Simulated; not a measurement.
# NbO6Ba2Tb, a composed functional: a self-consistent calculation at fixed positions

Program: an electronic-structure code (development build), plane waves with its own PAW datasets. The cell is strained, with displaced atoms. It was generated, and needn't be a real material.

## Input

Lengths are in Å, energies in eV and positions fractional. Keys for the starting density, mixing and convergence are left out.

```yaml
crystal:
  lattice:
    - [0.087306, 5.826781, 0.036485]
    - [5.871398, 0.087306, 0.118867]
    - [2.895115, 2.931188, -4.17251]
  atoms:
    - { symbol: Nb, position: [0.504204, 0.498436, 0.980253] }
    - { symbol: O, position: [0.292611, 0.244681, 0.996196] }
    - { symbol: O, position: [0.244596, 0.712639, 0.992708] }
    - { symbol: O, position: [0.711117, 0.758538, 0.999517] }
    - { symbol: O, position: [0.755997, 0.302769, 0.994804] }
    - { symbol: Ba, position: [0.758798, 0.248397, 0.493909] }
    - { symbol: Ba, position: [0.243524, 0.744334, 0.501635] }
    - { symbol: O, position: [0.276768, 0.273523, 0.452696] }
    - { symbol: O, position: [0.732184, 0.739496, 0.53416] }
    - { symbol: Tb, position: [0.009175, 0.997135, 0.001609] }
kpoints:
  mp_grid: { grid: [4, 4, 4], shift: [0.5, 0.0, 0.0] }
magnetization:
  spin_polarized: false
scf:
  occupations: { method: fermi_dirac }
  lower_state_search: "off"
hamiltonian:
  pseudopotentials: { kind: paw }
  xc:
    exchange: { pbe: { weight: 1.0, kappa: 0.972, mu: 0.2748 } }
    correlation: pbesol
total_charge: -1
basis:
  ecutwfc: 420
```

## Result

- Free energy: -30100.0276 eV per cell, -3010.0028 eV per atom (its zero depends on the PAW datasets)
- Energy extrapolated to zero smearing: -30099.7657 eV per cell
- Valence electrons: 89
- k-points at the start of the run: 32
- Spin: not polarised

Electrons near each atom are the smooth valence density's integral over a sphere (radii in Å: Nb 1.40, O 0.95, Ba 1.40, Tb 1.40). The spheres may overlap, only waves up to 11 Å⁻¹ are summed, and the values aren't ionic charges.

| Atom | Electrons |
|---|---|
| Nb 1 | 12.74 |
| O 2 | 5.83 |
| O 3 | 5.83 |
| O 4 | 5.75 |
| O 5 | 5.85 |
| Ba 6 | 7.45 |
| Ba 7 | 7.45 |
| O 8 | 5.76 |
| O 9 | 5.82 |
| Tb 10 | 17.36 |

Long-wave Fourier components of the smooth valence density, as its integral over the cell times exp(-iG·r), in electrons:

| h k l | d, Å | Re | Im |
|---|---|---|---|
| 0 1 0 | 4.919 | 1.69 | 0.39 |
| 1 0 0 | 4.830 | 2.28 | -0.55 |
| 1 0 1 | 4.778 | 1.86 | -1.90 |
| 0 1 1 | 4.740 | 1.39 | -1.04 |
| 0 0 1 | 4.247 | 23.3 | 0.94 |
| 1 1 1 | 4.196 | 22.5 | -0.42 |
| 1 -1 0 | 4.074 | 22.7 | -1.40 |
| 1 1 0 | 3.041 | 16.5 | -0.10 |
| 1 -1 1 | 2.969 | 16.0 | -1.66 |
| 0 2 1 | 2.933 | 17.1 | 1.76 |
| 1 1 2 | 2.932 | 15.4 | 1.18 |
| 2 0 1 | 2.912 | 16.6 | -1.37 |
| 1 -1 -1 | 2.912 | 15.6 | -2.01 |
| 0 1 -1 | 2.591 | 5.92 | 0.91 |

This state isn't known to be the ground state.
